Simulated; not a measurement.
# RbAl2Se4, PBEsol: a self-consistent calculation at fixed positions

Program: an electronic-structure code (development build), plane waves with its own PAW datasets. The cell is a known structure type with other elements put in, at an estimated volume. It was generated, and needn't be a real material.

## Input

Lengths are in Å, energies in eV and positions fractional. Keys for the starting density, mixing and convergence are left out.

```yaml
crystal:
  lattice:
    - [0.0, 5.807195, 0.0]
    - [5.807195, 0.0, 0.0]
    - [2.903597, 2.903597, -5.751265]
  atoms:
    - { symbol: Rb, position: [0.0, 0.0, 0.0] }
    - { symbol: Al, position: [0.75, 0.25, 0.5] }
    - { symbol: Se, position: [0.38, 0.39, 0.74] }
    - { symbol: Se, position: [0.61, 0.12, 0.26] }
    - { symbol: Se, position: [0.88, 0.87, 0.74] }
    - { symbol: Se, position: [0.13, 0.62, 0.26] }
    - { symbol: Al, position: [0.5, 0.5, 0.0] }
kpoints:
  mp_grid: { grid: [4, 4, 3], shift: [0.5, 0.5, 0.0] }
magnetization:
  spin_polarized: false
scf:
  occupations: { method: fermi_dirac }
  lower_state_search: "off"
hamiltonian:
  pseudopotentials: { kind: paw }
  xc: pbesol
basis:
  ecutwfc: 420
```

## Result

- Free energy: -25963.9040 eV per cell, -3709.1291 eV per atom (its zero depends on the PAW datasets)
- Energy extrapolated to zero smearing: -25963.8058 eV per cell
- Valence electrons: 79
- k-points at the start of the run: 24
- Spin: not polarised

Electrons near each atom are the smooth valence density's integral over a sphere (radii in Å: Rb 1.40, Al 1.40, Se 1.40). The spheres may overlap, only waves up to 11 Å⁻¹ are summed, and the values aren't ionic charges.

| Atom | Electrons |
|---|---|
| Rb 1 | 7.86 |
| Al 2 | 1.97 |
| Se 3 | 15.04 |
| Se 4 | 15.04 |
| Se 5 | 15.04 |
| Se 6 | 15.04 |
| Al 7 | 1.99 |

Long-wave Fourier components of the smooth valence density, as its integral over the cell times exp(-iG·r), in electrons:

| h k l | d, Å | Re | Im |
|---|---|---|---|
| 0 0 1 | 5.751 | 3.38 | 0.00 |
| 0 1 0 | 5.184 | 3.85 | -0.29 |
| 0 1 1 | 5.184 | 3.85 | 0.29 |
| 1 0 0 | 5.184 | 3.85 | 0.30 |
| 1 0 1 | 5.184 | 3.85 | -0.30 |
| 1 1 1 | 4.106 | 5.71 | 0.00 |
| 1 -1 0 | 4.106 | 5.71 | 0.00 |
| 1 1 2 | 3.342 | 6.02 | -46.5 |
| 1 -1 1 | 3.342 | 6.02 | 46.5 |
| 1 -1 -1 | 3.342 | 6.02 | -46.5 |
| 1 1 0 | 3.342 | 6.02 | 46.5 |
| 0 1 2 | 3.200 | 5.14 | -1.33 |
| 0 1 -1 | 3.200 | 5.14 | 1.33 |
| 1 0 2 | 3.200 | 5.14 | 1.33 |

This state isn't known to be the ground state.
